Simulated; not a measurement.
# Ni2Cl4, PBE +U: a self-consistent calculation at fixed positions

Program: an electronic-structure code (development build), plane waves with its own PAW datasets. The cell is a known structure type with other elements put in, at an estimated volume. It was generated, and needn't be a real material.

## Input

Lengths are in Å, energies in eV and positions fractional. Keys for the starting density, mixing and convergence are left out.

```yaml
crystal:
  lattice:
    - [5.81241872, 0.0, 0.0]
    - [0.0, 5.81241872, 0.0]
    - [0.0, 0.0, 3.82080319]
  atoms:
    - { symbol: Ni, position: [0.0, 0.0, 0.0], spin: 2.0 }
    - { symbol: Ni, position: [0.5, 0.5, 0.5], spin: -2.0 }
    - { symbol: Cl, position: [0.304, 0.304, 0.0] }
    - { symbol: Cl, position: [0.696, 0.696, 0.0] }
    - { symbol: Cl, position: [0.804, 0.196, 0.5] }
    - { symbol: Cl, position: [0.196, 0.804, 0.5] }
kpoints:
  mp_grid: { grid: [3, 3, 5], shift: [0.5, 0.5, 0.0] }
magnetization:
  spin_polarized: true
scf:
  occupations: { method: gaussian, width: 0.012 }
hamiltonian:
  pseudopotentials: { kind: paw }
  xc: pbe
  hubbard:
    sites: [{ species: Ni, l: d, u_eff: 1.76 }]
    projectors: all-electron-ortho-atomic
basis:
  ecutwfc: 420
```

## Result

- Free energy: -15999.7415 eV per cell, -2666.6236 eV per atom (its zero depends on the PAW datasets)
- Energy extrapolated to zero smearing: -15999.7415 eV per cell
- Valence electrons: 64
- k-points at the start of the run: 12
- Spin: collinear
- Total spin moment of the cell: about 0.0 μB

Electrons near each atom are the smooth valence density's integral over a sphere (radii in Å: Ni 1.38, Cl 1.28). The spheres may overlap, only waves up to 11 Å⁻¹ are summed, and the values aren't ionic charges. The spin moments are the program's own, from other spheres that don't overlap.

| Atom | Electrons | Spin moment, μB |
|---|---|---|
| Ni 1 | 17.02 | 1.54 |
| Ni 2 | 17.02 | -1.54 |
| Cl 3 | 6.20 | -0.05 |
| Cl 4 | 6.20 | -0.05 |
| Cl 5 | 6.20 | 0.05 |
| Cl 6 | 6.20 | 0.05 |

Long-wave Fourier components of the smooth valence density, as its integral over the cell times exp(-iG·r), in electrons:

| h k l | d, Å | Re | Im |
|---|---|---|---|
| 1 1 0 | 4.110 | 32.1 | 0.00 |
| 1 -1 0 | 4.110 | 32.1 | 0.00 |
| 0 1 1 | 3.193 | 22.5 | 0.00 |
| 0 1 -1 | 3.193 | 22.5 | 0.00 |
| 1 0 1 | 3.193 | 22.5 | 0.00 |
| 1 0 -1 | 3.193 | 22.5 | 0.00 |
| 0 2 0 | 2.906 | 16.2 | 0.00 |
| 2 0 0 | 2.906 | 16.2 | 0.00 |
| 1 1 1 | 2.798 | -11.2 | 0.00 |
| 1 1 -1 | 2.798 | -11.2 | 0.00 |
| 1 -1 1 | 2.798 | 11.2 | 0.00 |
| 1 -1 -1 | 2.798 | 11.2 | 0.00 |
| 1 2 0 | 2.599 | 6.56 | 0.00 |
| 1 -2 0 | 2.599 | -6.56 | 0.00 |

This state isn't known to be the ground state.
